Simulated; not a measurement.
# Lu2Ge2, HSE06: a self-consistent calculation at fixed positions

Program: an electronic-structure code (development build), plane waves with its own PAW datasets. The cell is a known structure type with other elements put in, then strained and with its atoms displaced. It was generated, and needn't be a real material.

## Input

Lengths are in Å, energies in eV and positions fractional. Keys for the starting density, mixing and convergence are left out.

```yaml
crystal:
  lattice:
    - [3.965283, -0.058518, 0.029328]
    - [2.055592, -5.028659, 0.023493]
    - [-0.026856, 0.006485, -3.725695]
  atoms:
    - { symbol: Lu, position: [0.142672, 0.725337, 0.706107] }
    - { symbol: Lu, position: [0.852794, 0.260382, 0.246061] }
    - { symbol: Ge, position: [0.402107, 0.160569, 0.684161] }
    - { symbol: Ge, position: [0.564372, 0.841069, 0.230039] }
kpoints:
  mp_grid: { grid: [3, 2, 3], shift: [0, 0, 0] }
magnetization:
  spin_polarized: false
scf:
  occupations: { method: fermi_dirac }
hamiltonian:
  pseudopotentials: { kind: paw }
  xc: hse06
basis:
  ecutwfc: 420
```

## Result

The hybrid ran on the mesh above. Its free energy and density were then corrected to a 5×4×5 mesh, by adding the change that a PBE run showed between the two meshes.

- Free energy: -38058.4558 eV per cell, -9514.6139 eV per atom (its zero depends on the PAW datasets)
- Valence electrons: 78
- k-points at the start of the run: 10
- Spin: not polarised

Electrons near each atom are the smooth valence density's integral over a sphere (radii in Å: Lu 1.40, Ge 1.40). The spheres may overlap, only waves up to 11 Å⁻¹ are summed, and the values aren't ionic charges.

| Atom | Electrons |
|---|---|
| Lu 1 | 23.09 |
| Lu 2 | 23.12 |
| Ge 3 | 13.51 |
| Ge 4 | 13.49 |

Long-wave Fourier components of the smooth valence density, as its integral over the cell times exp(-iG·r), in electrons:

| h k l | d, Å | Re | Im |
|---|---|---|---|
| 0 1 0 | 4.998 | 8.20 | -0.28 |
| 0 0 1 | 3.725 | -7.82 | -1.57 |
| 1 1 0 | 3.722 | 8.61 | -0.29 |
| 1 0 0 | 3.648 | 4.78 | -1.64 |
| 0 1 -1 | 2.991 | 17.1 | 1.22 |
| 0 1 1 | 2.982 | -18.5 | -2.60 |
| 1 1 -1 | 2.653 | 29.6 | -3.55 |
| 1 0 -1 | 2.623 | -33.1 | 4.72 |
| 1 1 1 | 2.614 | -29.7 | -7.30 |
| 1 0 1 | 2.591 | 31.8 | 7.57 |
| 1 2 0 | 2.588 | -25.1 | -2.62 |
| 1 -1 0 | 2.514 | -27.0 | 0.69 |
| 0 2 0 | 2.499 | -37.0 | -2.59 |
| 1 2 -1 | 2.138 | 34.5 | -3.57 |

This state isn't known to be the ground state.
